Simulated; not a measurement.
# YbOs2Si2, r2SCAN: a self-consistent calculation at fixed positions

Program: an electronic-structure code (development build), plane waves with its own PAW datasets. The cell is strained, with displaced atoms. It was generated, and needn't be a real material.

## Input

Lengths are in Å, energies in eV and positions fractional. Keys for the starting density, mixing and convergence are left out.

```yaml
crystal:
  lattice:
    - [-0.014255, 3.976437, -0.088576]
    - [4.080121, -0.014255, -0.072896]
    - [2.1181, 2.084577, -4.732195]
  atoms:
    - { symbol: Yb, position: [0.981219, 0.926084, 0.022403] }
    - { symbol: Os, position: [0.787411, 0.257469, 0.488108] }
    - { symbol: Os, position: [0.259688, 0.73231, 0.501848] }
    - { symbol: Si, position: [0.35343, 0.370583, 0.255591] }
    - { symbol: Si, position: [0.646923, 0.631043, 0.733732] }
kpoints:
  mp_grid: { grid: [5, 5, 4], shift: [0.5, 0.5, 0.0] }
magnetization:
  spin_polarized: false
scf:
  occupations: { method: fermi_dirac }
  lower_state_search: standard
hamiltonian:
  pseudopotentials: { kind: paw }
  xc: r2scan
basis:
  ecutwfc: 500
```

## Result

- Free energy: -37881.0166 eV per cell, -7576.2033 eV per atom (its zero depends on the PAW datasets)
- Energy extrapolated to zero smearing: -37880.9376 eV per cell
- Valence electrons: 64
- k-points at the start of the run: 51
- Spin: not polarised

Electrons near each atom are the smooth valence density's integral over a sphere (radii in Å: Yb 1.40, Os 1.40, Si 1.40). The spheres may overlap, only waves up to 11 Å⁻¹ are summed, and the values aren't ionic charges.

| Atom | Electrons |
|---|---|
| Yb 1 | 22.21 |
| Os 2 | 15.61 |
| Os 3 | 15.51 |
| Si 4 | 4.85 |
| Si 5 | 4.59 |

Long-wave Fourier components of the smooth valence density, as its integral over the cell times exp(-iG·r), in electrons:

| h k l | d, Å | Re | Im |
|---|---|---|---|
| 0 0 1 | 4.646 | -5.64 | -3.64 |
| 0 1 1 | 3.785 | 15.8 | 5.91 |
| 1 0 1 | 3.714 | 14.7 | -0.39 |
| 0 1 0 | 3.685 | 12.2 | 8.19 |
| 1 0 0 | 3.596 | 17.9 | 1.87 |
| 1 -1 0 | 2.858 | -0.21 | -2.24 |
| 1 1 1 | 2.834 | -0.84 | 8.34 |
| 0 1 2 | 2.511 | 15.4 | 2.71 |
| 1 0 2 | 2.498 | 15.2 | -2.27 |
| 1 1 2 | 2.483 | 28.4 | 3.51 |
| 1 -1 1 | 2.441 | 26.7 | -8.77 |
| 1 -1 -1 | 2.427 | 27.4 | -5.89 |
| 0 1 -1 | 2.424 | 14.2 | 8.02 |
| 1 0 -1 | 2.391 | 12.5 | 3.89 |

This state isn't known to be the ground state.
